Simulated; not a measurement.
# Ti2Au4Te6, PBE +U: a self-consistent calculation at fixed positions

Program: an electronic-structure code (development build), plane waves with its own PAW datasets. The cell is a known structure type with other elements put in, at an estimated volume. It was generated, and needn't be a real material.

## Input

Lengths are in Å, energies in eV and positions fractional. Keys for the starting density, mixing and convergence are left out.

```yaml
crystal:
  lattice:
    - [0.0, 4.033625, 0.0]
    - [10.049159, -2.016813, 0.0]
    - [0.734308, 0.0, -7.15455]
  atoms:
    - { symbol: Ti, position: [0.35328, 0.70656, 0.0604] }
    - { symbol: Ti, position: [0.64672, 0.29344, 0.9396] }
    - { symbol: Au, position: [0.28715, 0.5743, 0.4291] }
    - { symbol: Au, position: [0.71285, 0.4257, 0.5709] }
    - { symbol: Te, position: [0.24744, 0.49488, 0.79081] }
    - { symbol: Te, position: [0.75256, 0.50512, 0.20919] }
    - { symbol: Au, position: [0.04457, 0.08914, 0.8456] }
    - { symbol: Au, position: [0.95543, 0.91086, 0.1544] }
    - { symbol: Te, position: [0.41811, 0.83622, 0.36949] }
    - { symbol: Te, position: [0.58189, 0.16378, 0.63051] }
    - { symbol: Te, position: [0.08826, 0.17652, 0.17152] }
    - { symbol: Te, position: [0.91174, 0.82348, 0.82848] }
kpoints:
  mp_grid: { grid: [5, 2, 3], shift: [0.5, 0.0, 0.0] }
magnetization:
  spin_polarized: false
scf:
  occupations: { method: fermi_dirac }
  lower_state_search: "off"
hamiltonian:
  pseudopotentials: { kind: paw }
  xc: pbe
  hubbard:
    projectors: all-electron-ortho-atomic
    sites: [{ species: Au, l: d, u_eff: 4.14 }]
basis:
  ecutwfc: 420
```

## Result

- Free energy: -99476.5784 eV per cell, -8289.7149 eV per atom (its zero depends on the PAW datasets)
- Energy extrapolated to zero smearing: -99476.5405 eV per cell
- Valence electrons: 196
- k-points at the start of the run: 16
- Spin: not polarised

Electrons near each atom are the smooth valence density's integral over a sphere (radii in Å: Ti 1.40, Au 1.40, Te 1.40). The spheres may overlap, only waves up to 11 Å⁻¹ are summed, and the values aren't ionic charges.

| Atom | Electrons |
|---|---|
| Ti 1 | 10.80 |
| Ti 2 | 10.80 |
| Au 3 | 18.21 |
| Au 4 | 18.21 |
| Te 5 | 14.24 |
| Te 6 | 14.24 |
| Au 7 | 18.20 |
| Au 8 | 18.20 |
| Te 9 | 14.27 |
| Te 10 | 14.27 |
| Te 11 | 14.23 |
| Te 12 | 14.23 |

Eigenvalues of the Hubbard occupation matrices (for one spin):

- Au 3 5d: 0.96 0.97 0.98 0.99 0.99
- Au 4 5d: 0.96 0.97 0.98 0.99 0.99
- Au 7 5d: 0.96 0.96 0.98 0.99 0.99
- Au 8 5d: 0.96 0.96 0.98 0.99 0.99

Long-wave Fourier components of the smooth valence density, as its integral over the cell times exp(-iG·r), in electrons:

| h k l | d, Å | Re | Im |
|---|---|---|---|
| 0 1 0 | 9.997 | -8.87 | 0.00 |
| 0 0 1 | 7.155 | 9.57 | 0.00 |
| 0 1 1 | 6.121 | 51.9 | 0.00 |
| 0 1 -1 | 5.556 | 2.05 | 0.00 |
| 0 2 0 | 4.998 | 13.9 | 0.00 |
| 0 2 1 | 4.309 | -10.8 | 0.00 |
| 1 0 0 | 3.954 | 10.1 | 0.00 |
| 1 -1 0 | 3.954 | 10.1 | 0.00 |
| 0 2 -1 | 3.914 | -20.6 | 0.00 |
| 0 0 2 | 3.577 | -13.0 | 0.00 |
| 1 0 1 | 3.491 | 25.1 | 0.00 |
| 1 -1 -1 | 3.491 | 25.1 | 0.00 |
| 0 1 2 | 3.483 | -32.5 | 0.00 |
| 1 1 0 | 3.451 | 45.7 | 0.00 |

This state isn't known to be the ground state.
